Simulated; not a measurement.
# Ba2S6Nb2, a composed functional: a self-consistent calculation at fixed positions

Program: an electronic-structure code (development build), plane waves with its own PAW datasets. The cell is a known structure type with other elements put in, at an estimated volume. It was generated, and needn't be a real material.

## Input

Lengths are in Å, energies in eV and positions fractional. Keys for the starting density, mixing and convergence are left out.

```yaml
crystal:
  lattice:
    - [6.78201566, 0.0, 0.0]
    - [-3.39100783, 5.87339845, 0.0]
    - [0.0, 0.0, 5.690316]
  atoms:
    - { symbol: Ba, position: [0.3333, 0.6667, 0.75] }
    - { symbol: Ba, position: [0.6666, 0.3333, 0.25] }
    - { symbol: S, position: [0.1686, 0.3372, 0.25] }
    - { symbol: S, position: [0.8314, 0.1686, 0.75] }
    - { symbol: S, position: [0.6628, 0.8314, 0.25] }
    - { symbol: S, position: [0.8314, 0.6628, 0.75] }
    - { symbol: S, position: [0.1686, 0.8314, 0.25] }
    - { symbol: S, position: [0.3372, 0.1686, 0.75] }
    - { symbol: Nb, position: [0.0, 0.0, 0.0] }
    - { symbol: Nb, position: [0.0, 0.0, 0.5] }
kpoints:
  mp_grid: { grid: [3, 3, 3], shift: [0.0, 0.0, 0.5] }
magnetization:
  spin_polarized: false
scf:
  occupations: { method: gaussian, width: 0.0199 }
  lower_state_search: "off"
hamiltonian:
  pseudopotentials: { kind: paw }
  xc: { exchange: b88, correlation: lyp }
basis:
  ecutwfc: 420
```

## Result

- Free energy: -26521.1558 eV per cell, -2652.1156 eV per atom (its zero depends on the PAW datasets)
- Energy extrapolated to zero smearing: -26521.1538 eV per cell
- Valence electrons: 82
- k-points at the start of the run: 8
- Spin: not polarised

Electrons near each atom are the smooth valence density's integral over a sphere (radii in Å: Ba 1.40, S 1.32, Nb 1.40). The spheres may overlap, only waves up to 11 Å⁻¹ are summed, and the values aren't ionic charges.

| Atom | Electrons |
|---|---|
| Ba 1 | 7.32 |
| Ba 2 | 7.32 |
| S 3 | 5.51 |
| S 4 | 5.51 |
| S 5 | 5.51 |
| S 6 | 5.51 |
| S 7 | 5.51 |
| S 8 | 5.51 |
| Nb 9 | 11.60 |
| Nb 10 | 11.60 |

Long-wave Fourier components of the smooth valence density, as its integral over the cell times exp(-iG·r), in electrons:

| h k l | d, Å | Re | Im |
|---|---|---|---|
| 0 1 0 | 5.873 | 18.7 | 0.00 |
| 1 0 0 | 5.873 | 18.7 | 0.00 |
| 1 -1 0 | 5.873 | 18.7 | 0.00 |
| 0 1 1 | 4.087 | -2.09 | 0.00 |
| 0 1 -1 | 4.087 | 2.09 | 0.00 |
| 1 0 1 | 4.087 | 2.09 | 0.00 |
| 1 0 -1 | 4.087 | -2.09 | 0.00 |
| 1 -1 1 | 4.087 | -2.09 | 0.00 |
| 1 -1 -1 | 4.087 | 2.09 | 0.00 |
| 1 1 0 | 3.391 | 17.1 | 0.00 |
| 1 -2 0 | 3.391 | 17.1 | 0.00 |
| 2 -1 0 | 3.391 | 17.1 | 0.01 |
| 0 2 0 | 2.937 | 2.18 | 0.00 |
| 2 0 0 | 2.937 | 2.18 | 0.00 |

This state isn't known to be the ground state.
